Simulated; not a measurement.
# Au6Rb2Se4, PBE: a self-consistent calculation at fixed positions

Program: an electronic-structure code (development build), plane waves with its own PAW datasets. The cell is strained, with displaced atoms. It was generated, and needn't be a real material.

## Input

Lengths are in Å, energies in eV and positions fractional. Keys for the starting density, mixing and convergence are left out.

```yaml
crystal:
  lattice:
    - [6.282604, 0.016229, 0.029881]
    - [-3.127247, 5.44186, 0.127182]
    - [0.05108, 0.280532, 10.637508]
  atoms:
    - { symbol: Au, position: [0.559022, 0.02198, 0.001054] }
    - { symbol: Au, position: [0.487977, 0.996929, 0.510726] }
    - { symbol: Au, position: [0.965263, 0.515758, 0.002181] }
    - { symbol: Au, position: [0.994882, 0.495963, 0.480159] }
    - { symbol: Au, position: [0.478438, 0.463459, 0.988124] }
    - { symbol: Au, position: [0.51601, 0.514353, 0.487989] }
    - { symbol: Rb, position: [0.94963, 0.986681, 0.245612] }
    - { symbol: Rb, position: [0.98775, 0.993058, 0.745947] }
    - { symbol: Se, position: [0.650204, 0.321591, 0.17934] }
    - { symbol: Se, position: [0.667662, 0.331374, 0.664278] }
    - { symbol: Se, position: [0.364528, 0.676904, 0.354845] }
    - { symbol: Se, position: [0.356549, 0.638692, 0.817885] }
kpoints:
  mp_grid: { grid: [4, 4, 2], shift: [0.0, 0.5, 0.0] }
magnetization:
  spin_polarized: false
scf:
  occupations: { method: fermi_dirac }
  lower_state_search: "off"
hamiltonian:
  pseudopotentials: { kind: paw }
  xc: pbe
basis:
  ecutwfc: 420
```

## Result

- Free energy: -107310.6218 eV per cell, -8942.5518 eV per atom (its zero depends on the PAW datasets)
- Energy extrapolated to zero smearing: -107310.6215 eV per cell
- Valence electrons: 196
- k-points at the start of the run: 16
- Spin: not polarised

Electrons near each atom are the smooth valence density's integral over a sphere (radii in Å: Au 1.40, Rb 1.40, Se 1.40). The spheres may overlap, only waves up to 11 Å⁻¹ are summed, and the values aren't ionic charges.

| Atom | Electrons |
|---|---|
| Au 1 | 17.68 |
| Au 2 | 17.83 |
| Au 3 | 17.72 |
| Au 4 | 17.85 |
| Au 5 | 17.82 |
| Au 6 | 18.02 |
| Rb 7 | 7.44 |
| Rb 8 | 7.44 |
| Se 9 | 14.97 |
| Se 10 | 15.02 |
| Se 11 | 15.48 |
| Se 12 | 14.90 |

Long-wave Fourier components of the smooth valence density, as the integral over the cell of the density times exp(-iG·r), in electrons:

| h k l | d, Å | Re | Im |
|---|---|---|---|
| 0 0 1 | 10.626 | -4.15 | -0.23 |
| 1 0 0 | 5.453 | -51.5 | 12.8 |
| 0 1 0 | 5.444 | -46.8 | -3.66 |
| 1 -1 0 | 5.430 | -40.1 | 0.12 |
| 0 0 2 | 5.313 | 54.3 | 6.15 |
| 0 1 1 | 4.952 | 1.00 | -8.23 |
| 1 0 1 | 4.921 | 6.25 | 4.65 |
| 1 -1 -1 | 4.871 | 5.49 | -5.65 |
| 1 -1 1 | 4.801 | 2.21 | -0.10 |
| 1 0 -1 | 4.785 | -0.59 | 8.50 |
| 0 1 -1 | 4.745 | 1.24 | -7.29 |
| 0 1 2 | 3.906 | -61.0 | -11.8 |
| 1 0 2 | 3.873 | 10.8 | -0.07 |
| 1 -1 -2 | 3.832 | 10.3 | -10.2 |

This state isn't known to be the ground state.
